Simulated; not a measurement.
# V2F4, revPBE0: a self-consistent calculation at fixed positions

Program: an electronic-structure code (development build), plane waves with its own PAW datasets. The cell is a known structure type with other elements put in, at an estimated volume. It was generated, and needn't be a real material.

## Input

Lengths are in Å, energies in eV and positions fractional. Keys for the starting density, mixing and convergence are left out.

```yaml
crystal:
  lattice:
    - [4.851377, 0.0, 0.0]
    - [0.0, 4.851377, 0.0]
    - [0.0, 0.0, 3.312632]
  atoms:
    - { symbol: V, position: [0.0, 0.0, 0.0], spin: 2.0 }
    - { symbol: V, position: [0.5, 0.5, 0.5], spin: -2.0 }
    - { symbol: F, position: [0.302, 0.302, 0.0] }
    - { symbol: F, position: [0.198, 0.802, 0.5] }
    - { symbol: F, position: [0.698, 0.698, 0.0] }
    - { symbol: F, position: [0.802, 0.198, 0.5] }
kpoints:
  mp_grid: { grid: [2, 2, 3], shift: [0, 0, 0] }
magnetization:
  spin_polarized: true
scf:
  occupations: { method: fermi_dirac, width: 0.016 }
hamiltonian:
  pseudopotentials: { kind: paw }
  xc: revpbe0
basis:
  ecutwfc: 420
```

## Result

The hybrid ran on the mesh above. Its free energy and density were then corrected to a 4×4×5 mesh, by adding the change that a revPBE run showed between the two meshes.

- Free energy: -9072.4672 eV per cell, -1512.0779 eV per atom (its zero depends on the PAW datasets)
- Valence electrons: 54
- k-points at the start of the run: 6
- Spin: collinear
- Total spin moment of the cell: about 0.0 μB

Electrons near each atom are the smooth valence density's integral over a sphere (radii in Å: V 1.40, F 0.96). The spheres may overlap, only waves up to 11 Å⁻¹ are summed, and the values aren't ionic charges. The spin moments are the program's own, from other spheres that don't overlap.

| Atom | Electrons | Spin moment, μB |
|---|---|---|
| V 1 | 12.07 | 2.29 |
| V 2 | 12.07 | -2.29 |
| F 3 | 6.79 | 0.00 |
| F 4 | 6.79 | 0.00 |
| F 5 | 6.79 | 0.00 |
| F 6 | 6.79 | 0.00 |

Long-wave Fourier components of the smooth valence density, as its integral over the cell times exp(-iG·r), in electrons:

| h k l | d, Å | Re | Im |
|---|---|---|---|
| 1 1 0 | 3.430 | 20.5 | 0.00 |
| 1 -1 0 | 3.430 | 20.5 | 0.00 |
| 0 1 1 | 2.736 | 9.01 | 0.00 |
| 0 1 -1 | 2.736 | 9.01 | 0.00 |
| 1 0 1 | 2.736 | 9.01 | 0.00 |
| 1 0 -1 | 2.736 | 9.01 | 0.00 |
| 0 2 0 | 2.426 | -0.95 | 0.00 |
| 2 0 0 | 2.426 | -0.95 | 0.00 |
| 1 1 1 | 2.383 | -17.0 | 0.00 |
| 1 1 -1 | 2.383 | -17.0 | 0.00 |
| 1 -1 1 | 2.383 | 17.0 | 0.00 |
| 1 -1 -1 | 2.383 | 17.0 | 0.00 |
| 1 2 0 | 2.170 | 10.0 | 0.00 |
| 1 -2 0 | 2.170 | -10.0 | 0.00 |

This state isn't known to be the ground state. A hybrid can settle in a wrong state on a partly filled d or f shell, so these values are doubtful.
